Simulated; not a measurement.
# Zn2Si2O8Au4, r2SCAN: a self-consistent calculation at fixed positions

Program: an electronic-structure code (development build), plane waves with its own PAW datasets. The cell is a known structure type with other elements put in, at an estimated volume. It was generated, and needn't be a real material.

## Input

Lengths are in Å, energies in eV and positions fractional. Keys for the starting density, mixing and convergence are left out.

```yaml
crystal:
  lattice:
    - [6.856269, 0.0, 0.0]
    - [0.0, 5.404528, 0.0]
    - [0.040735, 0.0, 5.328859]
  atoms:
    - { symbol: Zn, position: [0.0, 0.192, 0.001] }
    - { symbol: Zn, position: [0.5, 0.808, 0.501] }
    - { symbol: Si, position: [0.252, 0.698, 0.022] }
    - { symbol: Si, position: [0.752, 0.302, 0.522] }
    - { symbol: O, position: [0.712, 0.587, 0.429] }
    - { symbol: O, position: [0.212, 0.413, 0.929] }
    - { symbol: Au, position: [0.5, 0.198, 0.001] }
    - { symbol: Au, position: [0.0, 0.802, 0.501] }
    - { symbol: O, position: [0.299, 0.705, 0.303] }
    - { symbol: O, position: [0.799, 0.295, 0.803] }
    - { symbol: Au, position: [0.75, 0.7, 0.0] }
    - { symbol: Au, position: [0.25, 0.3, 0.5] }
    - { symbol: O, position: [0.95, 0.212, 0.352] }
    - { symbol: O, position: [0.45, 0.788, 0.852] }
    - { symbol: O, position: [0.566, 0.15, 0.44] }
    - { symbol: O, position: [0.066, 0.85, 0.94] }
kpoints:
  mp_grid: { grid: [3, 4, 4], shift: [0.0, 0.0, 0.5] }
magnetization:
  spin_polarized: false
scf:
  occupations: { method: fermi_dirac, width: 0.0151 }
  lower_state_search: "off"
hamiltonian:
  pseudopotentials: { kind: paw }
  xc: r2scan
basis:
  ecutwfc: 500
```

## Result

- Free energy: -65130.1562 eV per cell, -4070.6348 eV per atom (its zero depends on the PAW datasets)
- Energy extrapolated to zero smearing: -65130.1561 eV per cell
- Valence electrons: 156
- k-points at the start of the run: 18
- Spin: not polarised

Electrons near each atom are the smooth valence density's integral over a sphere (radii in Å: Zn 1.40, Si 1.40, O 0.95, Au 1.40). The spheres may overlap, only waves up to 11 Å⁻¹ are summed, and the values aren't ionic charges.

| Atom | Electrons |
|---|---|
| Zn 1 | 12.28 |
| Zn 2 | 12.28 |
| Si 3 | 7.63 |
| Si 4 | 7.63 |
| O 5 | 5.85 |
| O 6 | 5.85 |
| Au 7 | 17.71 |
| Au 8 | 17.71 |
| O 9 | 5.96 |
| O 10 | 5.96 |
| Au 11 | 17.72 |
| Au 12 | 17.72 |
| O 13 | 5.81 |
| O 14 | 5.81 |
| O 15 | 5.88 |
| O 16 | 5.88 |

Long-wave Fourier components of the smooth valence density, as its integral over the cell times exp(-iG·r), in electrons:

| h k l | d, Å | Re | Im |
|---|---|---|---|
| 0 1 0 | 5.404 | 2.79 | 0.00 |
| 1 1 0 | 4.244 | -13.6 | 3.43 |
| 1 -1 0 | 4.244 | 13.6 | -3.43 |
| 1 0 1 | 4.223 | -5.23 | 13.6 |
| 1 0 -1 | 4.192 | -2.34 | 14.1 |
| 0 1 1 | 3.795 | 0.73 | -8.89 |
| 0 1 -1 | 3.795 | -0.73 | -8.89 |
| 2 0 0 | 3.428 | 13.1 | -0.24 |
| 1 1 1 | 3.328 | 0.13 | -4.72 |
| 1 -1 1 | 3.328 | 0.13 | -4.72 |
| 1 1 -1 | 3.312 | -0.88 | -1.80 |
| 1 -1 -1 | 3.312 | -0.88 | -1.80 |
| 2 1 0 | 2.895 | 34.6 | -0.54 |
| 2 -1 0 | 2.895 | 34.6 | -0.54 |

This state isn't known to be the ground state.
